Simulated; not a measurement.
# Nd4Tl2, a composed functional: a self-consistent calculation at fixed positions

Program: an electronic-structure code (development build), plane waves with its own PAW datasets. The cell matches entry 1523453 of the Crystallography Open Database, at 0.980 times its volume per atom.

## Input

Lengths are in Å, energies in eV and positions fractional. Keys for the starting density, mixing and convergence are left out.

```yaml
crystal:
  lattice:
    - [5.48307732, 0.0, 0.0]
    - [-2.74153866, 4.74848402, 0.0]
    - [0.0, 0.0, 6.77040852]
  atoms:
    - { symbol: Nd, position: [0.0, 0.0, 0.0] }
    - { symbol: Nd, position: [0.0, 0.0, 0.5] }
    - { symbol: Tl, position: [0.3333, 0.6667, 0.25] }
    - { symbol: Tl, position: [0.6666, 0.3333, 0.75] }
    - { symbol: Nd, position: [0.3333, 0.6667, 0.75] }
    - { symbol: Nd, position: [0.6666, 0.3333, 0.25] }
kpoints:
  mp_grid: { grid: [4, 4, 3], shift: [0.0, 0.0, 0.5] }
magnetization:
  spin_polarized: false
scf:
  occupations: { method: gaussian, width: 0.0143 }
  lower_state_search: "off"
hamiltonian:
  pseudopotentials: { kind: paw }
  xc:
    exchange: { pbe: { weight: 1.0, kappa: 1.191, mu: 0.1177 } }
    correlation: pbesol
basis:
  ecutwfc: 420
```

## Result

- Free energy: -51495.8956 eV per cell, -8582.6493 eV per atom (its zero depends on the PAW datasets)
- Energy extrapolated to zero smearing: -51495.8887 eV per cell
- Valence electrons: 82
- k-points at the start of the run: 14
- Spin: not polarised

Electrons near each atom are the smooth valence density's integral over a sphere (radii in Å: Nd 1.40, Tl 1.40). The spheres may overlap, only waves up to 11 Å⁻¹ are summed, and the values aren't ionic charges.

| Atom | Electrons |
|---|---|
| Nd 1 | 11.57 |
| Nd 2 | 11.57 |
| Tl 3 | 11.44 |
| Tl 4 | 11.44 |
| Nd 5 | 11.57 |
| Nd 6 | 11.57 |

Long-wave Fourier components of the smooth valence density, as its integral over the cell times exp(-iG·r), in electrons:

| h k l | d, Å | Re | Im |
|---|---|---|---|
| 1 0 0 | 4.748 | 0.02 | -0.01 |
| 1 -1 0 | 4.748 | 0.02 | -0.01 |
| 0 1 0 | 4.748 | 0.03 | 0.00 |
| 1 0 1 | 3.888 | -0.38 | 0.00 |
| 1 0 -1 | 3.888 | 0.38 | 0.00 |
| 1 -1 1 | 3.888 | 0.38 | 0.00 |
| 1 -1 -1 | 3.888 | -0.38 | 0.00 |
| 0 1 1 | 3.888 | 0.38 | 0.00 |
| 0 1 -1 | 3.888 | -0.38 | 0.00 |
| 0 0 2 | 3.385 | -15.7 | 0.00 |
| 1 0 2 | 2.756 | 23.6 | 0.00 |
| 1 0 -2 | 2.756 | 23.6 | 0.00 |
| 1 -1 2 | 2.756 | 23.6 | 0.00 |
| 1 -1 -2 | 2.756 | 23.6 | 0.00 |

This state isn't known to be the ground state.
